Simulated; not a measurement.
# Cs2Cl6Pt, r2SCAN with spin-orbit coupling: a self-consistent calculation at fixed positions

Program: an electronic-structure code (development build), plane waves with its own PAW datasets. The cell is a known structure type with other elements put in, then strained and with its atoms displaced. It was generated, and needn't be a real material.

## Input

Lengths are in Å, energies in eV and positions fractional. Keys for the starting density, mixing and convergence are left out.

```yaml
crystal:
  lattice:
    - [0.009981, 5.05461, 5.060366]
    - [5.070471, 0.003477, 5.066869]
    - [5.063022, 5.053665, 0.010926]
  atoms:
    - { symbol: Cs, position: [0.25668, 0.241604, 0.249414] }
    - { symbol: Cs, position: [0.748714, 0.759038, 0.744563] }
    - { symbol: Cl, position: [0.234869, 0.238508, 0.765226] }
    - { symbol: Cl, position: [0.74813, 0.757503, 0.239386] }
    - { symbol: Cl, position: [0.757243, 0.244108, 0.235731] }
    - { symbol: Cl, position: [0.233948, 0.758197, 0.763924] }
    - { symbol: Cl, position: [0.235847, 0.759359, 0.248939] }
    - { symbol: Cl, position: [0.75707, 0.242825, 0.756384] }
    - { symbol: Pt, position: [0.998405, 0.99469, 0.9973] }
kpoints:
  mp_grid: { grid: [3, 3, 3], shift: [0.5, 0.0, 0.5] }
magnetization:
  noncollinear: true
  spin_orbit: true
scf:
  occupations: { method: fermi_dirac }
hamiltonian:
  pseudopotentials: { kind: paw_fr }
  xc: r2scan
basis:
  ecutwfc: 500
```

## Result

- Free energy: -30370.3473 eV per cell, -3374.4830 eV per atom (its zero depends on the PAW datasets)
- Energy extrapolated to zero smearing: -30370.3471 eV per cell
- Valence electrons: 78
- k-points at the start of the run: 14
- Spin: spinor wavefunctions, with every site's spin moment under 0.01 μB

Electrons near each atom are the smooth valence density's integral over a sphere (radii in Å: Cs 1.40, Cl 1.28, Pt 1.40). The spheres may overlap, only waves up to 11 Å⁻¹ are summed, and the values aren't ionic charges.

| Atom | Electrons |
|---|---|
| Cs 1 | 6.69 |
| Cs 2 | 6.69 |
| Cl 3 | 6.18 |
| Cl 4 | 6.17 |
| Cl 5 | 6.17 |
| Cl 6 | 6.21 |
| Cl 7 | 6.17 |
| Cl 8 | 6.18 |
| Pt 9 | 16.75 |

Long-wave Fourier components of the smooth valence density, as the integral over the cell of the density times exp(-iG·r), in electrons:

| h k l | d, Å | Re | Im |
|---|---|---|---|
| 1 1 1 | 5.849 | 16.6 | 0.93 |
| 0 1 0 | 5.844 | 17.9 | 0.50 |
| 1 0 0 | 5.834 | 17.2 | 0.25 |
| 0 0 1 | 5.832 | 17.4 | 0.21 |
| 0 1 1 | 5.062 | 13.9 | 0.33 |
| 1 1 0 | 5.058 | 13.9 | 0.52 |
| 1 0 1 | 5.052 | 13.9 | 1.06 |
| 1 2 1 | 3.584 | 11.6 | 0.39 |
| 1 1 2 | 3.577 | 11.6 | 1.39 |
| 2 1 1 | 3.576 | 11.6 | 0.06 |
| 1 -1 0 | 3.575 | 11.6 | -0.61 |
| 0 1 -1 | 3.573 | 11.6 | -0.36 |
| 1 0 -1 | 3.572 | 11.7 | -0.86 |
| 1 2 2 | 3.055 | 9.81 | 1.18 |

This state isn't known to be the ground state.
